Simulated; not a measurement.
# Ni2, r2SCAN: a self-consistent calculation at fixed positions

Program: an electronic-structure code (development build), plane waves with its own PAW datasets. The system is an isolated atom, molecule or cluster in a periodic box.

## Input

Lengths are in Å, energies in eV and positions fractional. Keys for the starting density, mixing and convergence are left out.

```yaml
crystal:
  lattice:
    - [14.043956, 0.0, 0.0]
    - [0.0, 8.92223, 0.0]
    - [0.0, 0.0, 14.180103]
  atoms:
    - { symbol: Ni, position: [0.990667, 0.626402, 0.801765] }
    - { symbol: Ni, position: [0.832149, 0.623932, 0.956848] }
kpoints:
  mp_grid: { grid: [1, 1, 1], shift: [0.0, 0.0, 0.0] }
magnetization:
  spin_polarized: false
scf:
  occupations: { method: fermi_dirac }
  lower_state_search: "off"
hamiltonian:
  pseudopotentials: { kind: paw }
  xc: r2scan
basis:
  ecutwfc: 500
```

## Result

- Free energy: -11680.5915 eV per cell, -5840.2958 eV per atom (its zero depends on the PAW datasets)
- Energy extrapolated to zero smearing: -11680.2854 eV per cell
- Valence electrons: 36
- k-points at the start of the run: 1
- Spin: not polarised

Electrons near each atom are the smooth valence density's integral over a sphere (radii in Å: Ni 1.38). The spheres may overlap, only waves up to 11 Å⁻¹ are summed, and the values aren't ionic charges.

| Atom | Electrons |
|---|---|
| Ni 1 | 16.83 |
| Ni 2 | 16.83 |

Long-wave Fourier components of the smooth valence density, as its integral over the cell times exp(-iG·r), in electrons:

| h k l | d, Å | Re | Im |
|---|---|---|---|
| 0 0 1 | 14.180 | 22.8 | 21.6 |
| 1 0 0 | 14.044 | 26.5 | 16.5 |
| 1 0 1 | 9.978 | 8.82 | 33.7 |
| 1 0 -1 | 9.978 | 19.1 | -3.91 |
| 0 1 0 | 8.922 | -24.4 | 24.5 |
| 0 1 1 | 7.552 | -30.3 | 0.85 |
| 0 1 -1 | 7.552 | -0.78 | 30.0 |
| 1 1 0 | 7.531 | -29.1 | 6.80 |
| 1 -1 0 | 7.531 | -6.80 | -29.3 |
| 0 0 2 | 7.090 | 1.04 | 19.2 |
| 2 0 0 | 7.022 | 8.22 | 16.7 |
| 1 1 1 | 6.651 | -29.0 | -16.9 |
| 1 1 -1 | 6.651 | -10.2 | 15.5 |
| 1 -1 1 | 6.651 | 17.0 | -29.0 |

This state isn't known to be the ground state.
